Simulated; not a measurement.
# Nd2Cu2Si2, revPBE +U: a self-consistent calculation at fixed positions

Program: an electronic-structure code (development build), plane waves with its own PAW datasets. The cell matches entry 1542215 of the Crystallography Open Database, at 1.019 times its volume per atom.

## Input

Lengths are in Å, energies in eV and positions fractional. Keys for the starting density, mixing and convergence are left out.

```yaml
crystal:
  lattice:
    - [4.2364307, 0.0, 0.0]
    - [-2.11821535, 3.66885968, 0.0]
    - [0.0, 0.0, 7.87110711]
  atoms:
    - { symbol: Nd, position: [0.0, 0.0, 0.0], spin: 1.5 }
    - { symbol: Nd, position: [0.0, 0.0, 0.5], spin: 1.5 }
    - { symbol: Cu, position: [0.3333, 0.6667, 0.25], spin: 0.5 }
    - { symbol: Cu, position: [0.6666, 0.3333, 0.75], spin: 0.5 }
    - { symbol: Si, position: [0.3333, 0.6667, 0.75] }
    - { symbol: Si, position: [0.6666, 0.3333, 0.25] }
kpoints:
  mp_grid: { grid: [5, 5, 3], shift: [0.0, 0.0, 0.0] }
magnetization:
  spin_polarized: true
scf:
  occupations: { method: fermi_dirac }
hamiltonian:
  pseudopotentials: { kind: paw }
  xc: revpbe
  hubbard:
    projectors: atomic
    sites:
      - { species: Cu, l: d, u_eff: 5.81 }
      - { species: Nd, l: f, u_eff: 6.3 }
basis:
  ecutwfc: 420
```

## Result

- Free energy: -29211.5925 eV per cell, -4868.5987 eV per atom (its zero depends on the PAW datasets)
- Energy extrapolated to zero smearing: -29211.5581 eV per cell
- Valence electrons: 74
- k-points at the start of the run: 38 (the crystal's symmetry wasn't imposed)
- Spin: collinear
- Total spin moment of the cell: about 6.2 μB

Electrons near each atom are the smooth valence density's integral over a sphere (radii in Å: Nd 1.40, Cu 1.40, Si 1.40). The spheres may overlap, only waves up to 11 Å⁻¹ are summed, and the values aren't ionic charges. The spin moments are the program's own, from other spheres that don't overlap.

| Atom | Electrons | Spin moment, μB |
|---|---|---|
| Nd 1 | 11.46 | 3.04 |
| Nd 2 | 11.46 | 3.04 |
| Cu 3 | 18.70 | 0.00 |
| Cu 4 | 18.70 | 0.00 |
| Si 5 | 3.42 | -0.03 |
| Si 6 | 3.42 | -0.03 |

Long-wave Fourier components of the smooth valence density, as its integral over the cell times exp(-iG·r), in electrons:

| h k l | d, Å | Re | Im |
|---|---|---|---|
| 0 0 2 | 3.936 | -19.1 | 0.00 |
| 0 1 0 | 3.669 | -1.43 | 0.00 |
| 1 0 0 | 3.669 | -1.44 | -0.01 |
| 1 -1 0 | 3.669 | -1.44 | -0.01 |
| 0 1 1 | 3.325 | 23.9 | 0.00 |
| 0 1 -1 | 3.325 | -23.9 | 0.00 |
| 1 0 1 | 3.325 | -23.9 | -0.01 |
| 1 0 -1 | 3.325 | 23.9 | 0.01 |
| 1 -1 1 | 3.325 | 23.9 | 0.01 |
| 1 -1 -1 | 3.325 | -23.9 | -0.01 |
| 0 1 2 | 2.684 | 25.6 | 0.00 |
| 0 1 -2 | 2.684 | 25.6 | 0.00 |
| 1 0 2 | 2.684 | 25.6 | 0.00 |
| 1 0 -2 | 2.684 | 25.6 | 0.00 |

This state isn't known to be the ground state. An open f shell has many self-consistent states, and a run often ends in a higher one.
